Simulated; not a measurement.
# Sn2SiMn3Yb3, a composed functional: a self-consistent calculation at fixed positions

Program: an electronic-structure code (development build), plane waves with its own PAW datasets. The cell is a known structure type with other elements put in, at an estimated volume. It was generated, and needn't be a real material.

## Input

Lengths are in Å, energies in eV and positions fractional. Keys for the starting density, mixing and convergence are left out.

```yaml
crystal:
  lattice:
    - [3.58467, 6.208831, 0.0]
    - [-3.58467, 6.208831, 0.0]
    - [0.0, 0.0, 4.37656]
  atoms:
    - { symbol: Sn, position: [0.3333, 0.3334, 0.0] }
    - { symbol: Sn, position: [0.6667, 0.6666, 0.0] }
    - { symbol: Si, position: [0.0, 0.0, 0.5] }
    - { symbol: Mn, position: [0.237, 0.763, 0.0] }
    - { symbol: Mn, position: [0.763, 0.0, 0.0] }
    - { symbol: Mn, position: [0.0, 0.237, 0.0] }
    - { symbol: Yb, position: [0.567, 0.433, 0.5] }
    - { symbol: Yb, position: [0.433, 0.0, 0.5] }
    - { symbol: Yb, position: [0.0, 0.567, 0.5] }
kpoints:
  mp_grid: { grid: [3, 3, 4], shift: [0.0, 0.0, 0.5] }
magnetization:
  spin_polarized: false
scf:
  occupations: { method: fermi_dirac }
  lower_state_search: "off"
hamiltonian:
  pseudopotentials: { kind: paw }
  xc: { exchange: { pbe: 0.81, rpbe: 0.19 }, correlation: lda }
basis:
  ecutwfc: 420
```

## Result

- Free energy: -66230.6144 eV per cell, -7358.9572 eV per atom (its zero depends on the PAW datasets)
- Energy extrapolated to zero smearing: -66230.1942 eV per cell
- Valence electrons: 149
- k-points at the start of the run: 8
- Spin: not polarised

Electrons near each atom are the smooth valence density's integral over a sphere (radii in Å: Sn 1.40, Si 1.40, Mn 1.40, Yb 1.40). The spheres may overlap, only waves up to 11 Å⁻¹ are summed, and the values aren't ionic charges.

| Atom | Electrons |
|---|---|
| Sn 1 | 12.56 |
| Sn 2 | 12.56 |
| Si 3 | 3.16 |
| Mn 4 | 14.22 |
| Mn 5 | 14.22 |
| Mn 6 | 14.22 |
| Yb 7 | 22.09 |
| Yb 8 | 22.09 |
| Yb 9 | 22.09 |

Long-wave Fourier components of the smooth valence density, as its integral over the cell times exp(-iG·r), in electrons:

| h k l | d, Å | Re | Im |
|---|---|---|---|
| 1 1 0 | 6.209 | -11.0 | 0.00 |
| 1 0 0 | 6.209 | -11.0 | 0.00 |
| 0 1 0 | 6.209 | -11.0 | 0.00 |
| 0 0 1 | 4.377 | -2.24 | 0.00 |
| 2 1 0 | 3.585 | -9.88 | 7.16 |
| 1 2 0 | 3.585 | -9.88 | -7.16 |
| 1 -1 0 | 3.585 | -9.88 | -7.16 |
| 1 1 1 | 3.577 | 17.2 | 0.00 |
| 1 1 -1 | 3.577 | 17.2 | 0.00 |
| 1 0 1 | 3.577 | 17.2 | 0.00 |
| 1 0 -1 | 3.577 | 17.2 | 0.00 |
| 0 1 1 | 3.577 | 17.1 | 0.00 |
| 0 1 -1 | 3.577 | 17.1 | 0.00 |
| 2 2 0 | 3.104 | 21.5 | 0.00 |

This state isn't known to be the ground state.
